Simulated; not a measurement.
# In, a composed functional: a self-consistent calculation at fixed positions

Program: an electronic-structure code (development build), plane waves with its own PAW datasets. The cell matches entry 2100456 of the Crystallography Open Database, at 1.021 times its volume per atom.

## Input

Lengths are in Å, energies in eV and positions fractional. Keys for the starting density, mixing and convergence are left out.

```yaml
crystal:
  lattice:
    - [-1.63667123, 1.63667123, 2.49074645]
    - [1.63667123, -1.63667123, 2.49074645]
    - [1.63667123, 1.63667123, -2.49074645]
  atoms:
    - { symbol: In, position: [0.0, 0.0, 0.0] }
kpoints:
  mp_grid: { grid: [7, 7, 8], shift: [0.5, 0.5, 0.5] }
magnetization:
  spin_polarized: false
scf:
  occupations: { method: fermi_dirac }
  lower_state_search: "off"
hamiltonian:
  pseudopotentials: { kind: paw }
  xc:
    exchange: { pbe: { weight: 1.0, kappa: 0.879, mu: 0.2641 } }
    correlation: pbe
basis:
  ecutwfc: 420
```

## Result

- Free energy: -5635.7935 eV per cell, -5635.7935 eV per atom (its zero depends on the PAW datasets)
- Energy extrapolated to zero smearing: -5635.7859 eV per cell
- Valence electrons: 13
- k-points at the start of the run: 112
- Spin: not polarised

Electrons near each atom are the smooth valence density's integral over a sphere (radii in Å: In 1.40). The spheres may overlap, only waves up to 11 Å⁻¹ are summed, and the values aren't ionic charges.

| Atom | Electrons |
|---|---|
| In 1 | 11.38 |

Long-wave Fourier components of the smooth valence density, as its integral over the cell times exp(-iG·r), in electrons:

| h k l | d, Å | Re | Im |
|---|---|---|---|
| 0 1 0 | 2.736 | 6.91 | 0.00 |
| 0 1 -1 | 2.736 | 6.91 | 0.00 |
| 1 0 0 | 2.736 | 6.91 | 0.00 |
| 1 0 -1 | 2.736 | 6.91 | 0.00 |
| 1 1 -1 | 2.491 | 6.27 | 0.00 |
| 0 0 1 | 2.315 | 5.74 | 0.00 |
| 1 -1 0 | 2.315 | 5.74 | 0.00 |
| 0 2 -1 | 1.696 | 3.64 | 0.00 |
| 1 1 0 | 1.696 | 3.64 | 0.00 |
| 1 1 -2 | 1.696 | 3.64 | 0.00 |
| 2 0 -1 | 1.696 | 3.64 | 0.00 |
| 1 -1 1 | 1.637 | 3.41 | 0.00 |
| 1 -1 -1 | 1.637 | 3.41 | 0.00 |
| 1 2 -2 | 1.481 | 2.75 | 0.00 |

This state isn't known to be the ground state.
